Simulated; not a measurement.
# La2Zn8, r2SCAN: a self-consistent calculation at fixed positions

Program: an electronic-structure code (development build), plane waves with its own PAW datasets. The cell is a known structure type with other elements put in, at an estimated volume, with no exact symmetry. It was generated, and needn't be a real material.

## Input

Lengths are in Å, energies in eV and positions fractional. Keys for the starting density, mixing and convergence are left out.

```yaml
crystal:
  lattice:
    - [3.31884135, 5.11468289, 0.04167626]
    - [3.40553765, -5.16798488, -0.09068271]
    - [0.04732188, -0.07857756, -6.16221169]
  atoms:
    - { symbol: La, position: [0.725638, 0.278234, 0.730025] }
    - { symbol: La, position: [0.256735, 0.728162, 0.261929] }
    - { symbol: Zn, position: [0.155858, 0.847203, 0.739968] }
    - { symbol: Zn, position: [0.843768, 0.14995, 0.23881] }
    - { symbol: Zn, position: [0.398942, 0.614821, 0.753455] }
    - { symbol: Zn, position: [0.609734, 0.386069, 0.247718] }
    - { symbol: Zn, position: [0.219558, 0.209038, 0.003868] }
    - { symbol: Zn, position: [0.786668, 0.786533, 0.50003] }
    - { symbol: Zn, position: [0.780602, 0.799697, 0.983214] }
    - { symbol: Zn, position: [0.205575, 0.204346, 0.491891] }
kpoints:
  mp_grid: { grid: [3, 3, 3], shift: [0.5, 0.0, 0.5] }
magnetization:
  spin_polarized: false
scf:
  occupations: { method: fermi_dirac }
  lower_state_search: "off"
hamiltonian:
  pseudopotentials: { kind: paw }
  xc: r2scan
basis:
  ecutwfc: 500
```

## Result

- Free energy: -39137.9139 eV per cell, -3913.7914 eV per atom (its zero depends on the PAW datasets)
- Energy extrapolated to zero smearing: -39137.8170 eV per cell
- Valence electrons: 118
- k-points at the start of the run: 14
- Spin: not polarised

Electrons near each atom are the smooth valence density's integral over a sphere (radii in Å: La 1.40, Zn 1.40). The spheres may overlap, only waves up to 11 Å⁻¹ are summed, and the values aren't ionic charges.

| Atom | Electrons |
|---|---|
| La 1 | 8.08 |
| La 2 | 8.08 |
| Zn 3 | 11.39 |
| Zn 4 | 11.39 |
| Zn 5 | 11.25 |
| Zn 6 | 11.23 |
| Zn 7 | 11.19 |
| Zn 8 | 11.23 |
| Zn 9 | 11.19 |
| Zn 10 | 11.22 |

Long-wave Fourier components of the smooth valence density, as its integral over the cell times exp(-iG·r), in electrons:

| h k l | d, Å | Re | Im |
|---|---|---|---|
| 0 0 1 | 6.160 | -1.27 | 0.30 |
| 0 1 0 | 5.668 | 5.34 | 0.19 |
| 1 0 0 | 5.586 | 2.97 | 0.52 |
| 1 -1 0 | 5.140 | 24.0 | -0.67 |
| 0 1 1 | 4.227 | -18.1 | -1.32 |
| 1 0 -1 | 4.141 | -15.9 | 1.54 |
| 1 0 1 | 4.135 | 13.3 | -0.40 |
| 0 1 -1 | 4.117 | 19.2 | -0.85 |
| 1 -1 -1 | 3.997 | -0.89 | 1.19 |
| 1 -1 1 | 3.898 | 2.88 | 2.88 |
| 1 1 0 | 3.362 | 13.6 | -0.41 |
| 0 0 2 | 3.080 | -7.92 | -0.30 |
| 1 -2 0 | 3.073 | 6.02 | 0.61 |
| 2 -1 0 | 3.033 | -0.25 | 0.20 |

This state isn't known to be the ground state.
